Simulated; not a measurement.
# Ba2Ti2O6, PBE +U: a self-consistent calculation at fixed positions

Program: an electronic-structure code (development build), plane waves with its own PAW datasets. The cell matches entry 9016152 of the Crystallography Open Database, at 1.016 times its volume per atom.

## Input

Lengths are in Å, energies in eV and positions fractional. Keys for the starting density, mixing and convergence are left out.

```yaml
crystal:
  lattice:
    - [4.03730362, 0.01142143, 4.02582187]
    - [0.01145159, 4.02583192, 0.0]
    - [4.01440044, -0.01142143, -4.02582187]
  atoms:
    - { symbol: Ba, position: [0.0, 0.0, 0.0], spin: 0.0 }
    - { symbol: Ba, position: [0.5, 0.0, 0.5], spin: 0.0 }
    - { symbol: Ti, position: [0.4845, 0.4845, 0.0], spin: 1.0 }
    - { symbol: Ti, position: [0.9845, 0.4845, 0.5], spin: 1.0 }
    - { symbol: O, position: [0.26305, 0.5086, 0.24555], spin: 0.0 }
    - { symbol: O, position: [0.76305, 0.5086, 0.74555], spin: 0.0 }
    - { symbol: O, position: [0.26305, 0.5086, 0.75445], spin: 0.0 }
    - { symbol: O, position: [0.76305, 0.5086, 0.25445], spin: 0.0 }
    - { symbol: O, position: [0.0086, 0.0175, 0.5], spin: 0.0 }
    - { symbol: O, position: [0.5086, 0.0175, 0.0], spin: 0.0 }
kpoints:
  mp_grid: { grid: [3, 5, 3], shift: [0.0, 0.5, 0.0] }
magnetization:
  spin_polarized: true
scf:
  occupations: { method: fermi_dirac }
hamiltonian:
  pseudopotentials: { kind: paw }
  xc: pbe
  hubbard:
    projectors: all-electron-ortho-atomic
    sites:
      - { species: Ti, l: d, u_eff: 2.91 }
      - { species: O, l: p, u_eff: 2.01 }
total_charge: -2
basis:
  ecutwfc: 420
```

## Result

- Free energy: -20283.6661 eV per cell, -2028.3666 eV per atom (its zero depends on the PAW datasets)
- Energy extrapolated to zero smearing: -20283.6633 eV per cell
- Valence electrons: 82
- k-points at the start of the run: 23 (the crystal's symmetry wasn't imposed)
- Spin: collinear
- Total spin moment of the cell: about 2.0 μB

Electrons near each atom are the smooth valence density's integral over a sphere (radii in Å: Ba 1.40, Ti 1.40, O 0.95). The spheres may overlap, only waves up to 11 Å⁻¹ are summed, and the values aren't ionic charges. The spin moments are the program's own, from other spheres that don't overlap.

| Atom | Electrons | Spin moment, μB |
|---|---|---|
| Ba 1 | 7.54 | 0.01 |
| Ba 2 | 7.54 | 0.01 |
| Ti 3 | 12.09 | 0.64 |
| Ti 4 | 12.09 | 0.64 |
| O 5 | 5.82 | -0.01 |
| O 6 | 5.83 | 0.01 |
| O 7 | 5.83 | 0.01 |
| O 8 | 5.82 | -0.01 |
| O 9 | 5.82 | 0.01 |
| O 10 | 5.82 | 0.01 |

Long-wave Fourier components of the smooth valence density, as its integral over the cell times exp(-iG·r), in electrons:

| h k l | d, Å | Re | Im |
|---|---|---|---|
| 1 0 -1 | 4.026 | -17.4 | -1.73 |
| 1 0 1 | 4.026 | -17.4 | -1.73 |
| 0 1 0 | 4.026 | -17.4 | -1.73 |
| 0 1 -1 | 3.285 | 0.07 | 0.01 |
| 0 1 1 | 3.285 | -0.07 | -0.01 |
| 2 0 0 | 2.851 | 11.2 | 4.69 |
| 1 1 -1 | 2.851 | 11.1 | 4.68 |
| 1 1 1 | 2.851 | 11.1 | 4.68 |
| 0 0 2 | 2.843 | 11.3 | 0.00 |
| 1 -1 1 | 2.843 | 11.4 | 0.00 |
| 1 -1 -1 | 2.843 | 11.4 | 0.00 |
| 2 0 -1 | 2.548 | 0.09 | 0.03 |
| 2 0 1 | 2.548 | -0.09 | -0.03 |
| 1 0 -2 | 2.544 | -0.09 | -0.02 |

This state isn't known to be the ground state.
